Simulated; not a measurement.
# In2O6Si2, PBEsol: a self-consistent calculation at fixed positions

Program: an electronic-structure code (development build), plane waves with its own PAW datasets. The cell is a known structure type with other elements put in, at an estimated volume. It was generated, and needn't be a real material.

## Input

Lengths are in Å, energies in eV and positions fractional. Keys for the starting density, mixing and convergence are left out.

```yaml
crystal:
  lattice:
    - [2.518719, 4.362544, 0.0]
    - [-2.518719, 4.362544, 0.0]
    - [-2.518719, 1.454178, 5.376248]
  atoms:
    - { symbol: In, position: [0.0, 0.0, 0.0] }
    - { symbol: In, position: [0.5, 0.0, 0.5] }
    - { symbol: O, position: [0.9638, 0.7862, 0.75] }
    - { symbol: O, position: [0.25, 0.2138, 0.75] }
    - { symbol: O, position: [0.5362, 0.5, 0.75] }
    - { symbol: O, position: [0.0362, 0.2138, 0.25] }
    - { symbol: O, position: [0.75, 0.7862, 0.25] }
    - { symbol: O, position: [0.4638, 0.5, 0.25] }
    - { symbol: Si, position: [0.25, 0.5, 0.75] }
    - { symbol: Si, position: [0.75, 0.5, 0.25] }
kpoints:
  mp_grid: { grid: [4, 5, 4], shift: [0.5, 0.5, 0.5] }
magnetization:
  spin_polarized: false
scf:
  occupations: { method: fermi_dirac }
  lower_state_search: "off"
hamiltonian:
  pseudopotentials: { kind: paw }
  xc: pbesol
basis:
  ecutwfc: 420
```

## Result

- Free energy: -15656.5073 eV per cell, -1565.6507 eV per atom (its zero depends on the PAW datasets)
- Energy extrapolated to zero smearing: -15656.4620 eV per cell
- Valence electrons: 70
- k-points at the start of the run: 40
- Spin: not polarised

Electrons near each atom are the smooth valence density's integral over a sphere (radii in Å: In 1.40, O 0.95, Si 1.40). The spheres may overlap, only waves up to 11 Å⁻¹ are summed, and the values aren't ionic charges.

| Atom | Electrons |
|---|---|
| In 1 | 11.53 |
| In 2 | 11.53 |
| O 3 | 5.95 |
| O 4 | 5.95 |
| O 5 | 5.95 |
| O 6 | 5.95 |
| O 7 | 5.95 |
| O 8 | 5.95 |
| Si 9 | 9.11 |
| Si 10 | 9.11 |

Long-wave Fourier components of the smooth valence density, as its integral over the cell times exp(-iG·r), in electrons:

| h k l | d, Å | Re | Im |
|---|---|---|---|
| 0 1 0 | 3.837 | 9.08 | 0.00 |
| 1 0 -1 | 3.837 | 9.08 | 0.00 |
| 1 1 1 | 3.837 | 9.08 | 0.00 |
| 1 1 -1 | 2.961 | 21.8 | 0.00 |
| 0 1 2 | 2.961 | 21.8 | 0.00 |
| 1 0 1 | 2.961 | 21.8 | 0.00 |
| 0 0 2 | 2.688 | -13.2 | 0.00 |
| 1 2 1 | 2.519 | 3.00 | 0.00 |
| 1 -1 -1 | 2.519 | 3.00 | 0.00 |
| 2 1 0 | 2.519 | 3.00 | 0.00 |
| 1 2 0 | 2.281 | -17.2 | 0.00 |
| 1 2 2 | 2.281 | 17.2 | 0.00 |
| 1 -1 0 | 2.281 | 17.2 | 0.00 |
| 1 -1 -2 | 2.281 | -17.2 | 0.00 |

This state isn't known to be the ground state.
